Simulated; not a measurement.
# Au2Sb4La2, PBE: a self-consistent calculation at fixed positions

Program: an electronic-structure code (development build), plane waves with its own PAW datasets. The cell is strained, with displaced atoms. It was generated, and needn't be a real material.

## Input

Lengths are in Å, energies in eV and positions fractional. Keys for the starting density, mixing and convergence are left out.

```yaml
crystal:
  lattice:
    - [4.310498, 0.0654, 0.004046]
    - [0.0654, 4.362755, -0.018]
    - [0.009514, -0.04233, 10.487945]
  atoms:
    - { symbol: Au, position: [0.699576, 0.221802, 0.982764] }
    - { symbol: Au, position: [0.274567, 0.772351, 0.001018] }
    - { symbol: Sb, position: [0.268816, 0.241904, 0.165435] }
    - { symbol: Sb, position: [0.7688, 0.714421, 0.826059] }
    - { symbol: La, position: [0.26793, 0.300753, 0.740461] }
    - { symbol: La, position: [0.750678, 0.740835, 0.238957] }
    - { symbol: Sb, position: [0.760566, 0.292601, 0.496392] }
    - { symbol: Sb, position: [0.274404, 0.736155, 0.506828] }
kpoints:
  mp_grid: { grid: [4, 4, 2], shift: [0.0, 0.0, 0.5] }
magnetization:
  spin_polarized: false
scf:
  occupations: { method: cold, width: 0.1048 }
  lower_state_search: "off"
hamiltonian:
  pseudopotentials: { kind: paw }
  xc: pbe
basis:
  ecutwfc: 420
```

## Result

- Free energy: -64741.7003 eV per cell, -8092.7125 eV per atom (its zero depends on the PAW datasets)
- Energy extrapolated to zero smearing: -64741.7007 eV per cell
- Valence electrons: 120
- k-points at the start of the run: 16
- Spin: not polarised

Electrons near each atom are the smooth valence density's integral over a sphere (radii in Å: Au 1.40, Sb 1.40, La 1.40). The spheres may overlap, only waves up to 11 Å⁻¹ are summed, and the values aren't ionic charges.

| Atom | Electrons |
|---|---|
| Au 1 | 18.01 |
| Au 2 | 17.99 |
| Sb 3 | 13.33 |
| Sb 4 | 13.34 |
| La 5 | 8.34 |
| La 6 | 8.27 |
| Sb 7 | 13.15 |
| Sb 8 | 13.16 |

Long-wave Fourier components of the smooth valence density, as its integral over the cell times exp(-iG·r), in electrons:

| h k l | d, Å | Re | Im |
|---|---|---|---|
| 0 0 1 | 10.488 | 21.7 | 2.51 |
| 0 0 2 | 5.244 | 28.0 | 0.07 |
| 0 1 0 | 4.361 | -3.70 | 0.46 |
| 1 0 0 | 4.309 | -8.60 | -0.47 |
| 0 1 -1 | 4.039 | 13.9 | 3.91 |
| 0 1 1 | 4.015 | 1.29 | -3.94 |
| 1 0 1 | 3.989 | -13.6 | 0.54 |
| 1 0 -1 | 3.983 | 2.22 | -1.45 |
| 0 0 3 | 3.496 | -14.1 | 2.92 |
| 0 1 -2 | 3.367 | 15.3 | 1.25 |
| 0 1 2 | 3.340 | -8.46 | -1.86 |
| 1 0 2 | 3.333 | -26.3 | -0.24 |
| 1 0 -2 | 3.326 | 13.8 | -2.82 |
| 1 1 0 | 3.112 | 13.7 | -0.18 |

This state isn't known to be the ground state.
